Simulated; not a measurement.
# Co4P4, a composed functional: a self-consistent calculation at fixed positions

Program: an electronic-structure code (development build), plane waves with its own PAW datasets. The cell is a known structure type with other elements put in, at an estimated volume. It was generated, and needn't be a real material.

## Input

Lengths are in Å, energies in eV and positions fractional. Keys for the starting density, mixing and convergence are left out.

```yaml
crystal:
  lattice:
    - [5.236599, 0.0, 0.0]
    - [0.0, 5.800485, 0.0]
    - [0.0, 0.0, 3.245091]
  atoms:
    - { symbol: Co, position: [0.00316, 0.19929, 0.25] }
    - { symbol: Co, position: [0.99684, 0.80071, 0.75] }
    - { symbol: Co, position: [0.49684, 0.69929, 0.75] }
    - { symbol: Co, position: [0.50316, 0.30071, 0.25] }
    - { symbol: P, position: [0.19923, 0.57736, 0.2512] }
    - { symbol: P, position: [0.80077, 0.42264, 0.7512] }
    - { symbol: P, position: [0.30077, 0.07736, 0.7512] }
    - { symbol: P, position: [0.69923, 0.92264, 0.2512] }
kpoints:
  mp_grid: { grid: [2, 2, 4], shift: [0, 0, 0] }
magnetization:
  spin_polarized: false
scf:
  occupations: { method: fermi_dirac }
hamiltonian:
  pseudopotentials: { kind: paw }
  xc: { preset: r2scan0, exx: 0.101 }
basis:
  ecutwfc: 500
```

## Result

The hybrid ran on the mesh above. Its free energy and density were then corrected to a 4×3×6 mesh, by adding the change that an r2SCAN run showed between the two meshes.

- Free energy: -23560.0519 eV per cell, -2945.0065 eV per atom (its zero depends on the PAW datasets)
- Valence electrons: 88
- k-points at the start of the run: 12
- Spin: not polarised

Electrons near each atom are the smooth valence density's integral over a sphere (radii in Å: Co 1.39, P 1.39). The spheres may overlap, only waves up to 11 Å⁻¹ are summed, and the values aren't ionic charges.

| Atom | Electrons |
|---|---|
| Co 1 | 17.25 |
| Co 2 | 17.25 |
| Co 3 | 17.25 |
| Co 4 | 17.25 |
| P 5 | 4.81 |
| P 6 | 4.81 |
| P 7 | 4.81 |
| P 8 | 4.81 |

Long-wave Fourier components of the smooth valence density, as the integral over the cell of the density times exp(-iG·r), in electrons:

| h k l | d, Å | Re | Im |
|---|---|---|---|
| 1 1 0 | 3.887 | 14.7 | 0.00 |
| 1 -1 0 | 3.887 | 14.7 | 0.00 |
| 0 2 0 | 2.900 | -36.5 | 0.00 |
| 0 1 1 | 2.832 | -43.8 | -0.02 |
| 0 1 -1 | 2.832 | 43.8 | -0.02 |
| 2 0 0 | 2.618 | 43.0 | 0.00 |
| 1 2 0 | 2.537 | -3.94 | 0.00 |
| 1 -2 0 | 2.537 | 3.94 | 0.00 |
| 1 1 1 | 2.491 | 3.15 | -0.03 |
| 1 1 -1 | 2.491 | -3.15 | -0.03 |
| 1 -1 1 | 2.491 | 3.15 | -0.03 |
| 1 -1 -1 | 2.491 | -3.15 | -0.03 |
| 2 1 0 | 2.386 | -0.62 | 0.00 |
| 2 -1 0 | 2.386 | 0.62 | 0.00 |

This state isn't known to be the ground state. Spin polarisation was switched off, and a magnetic state may lie much lower.
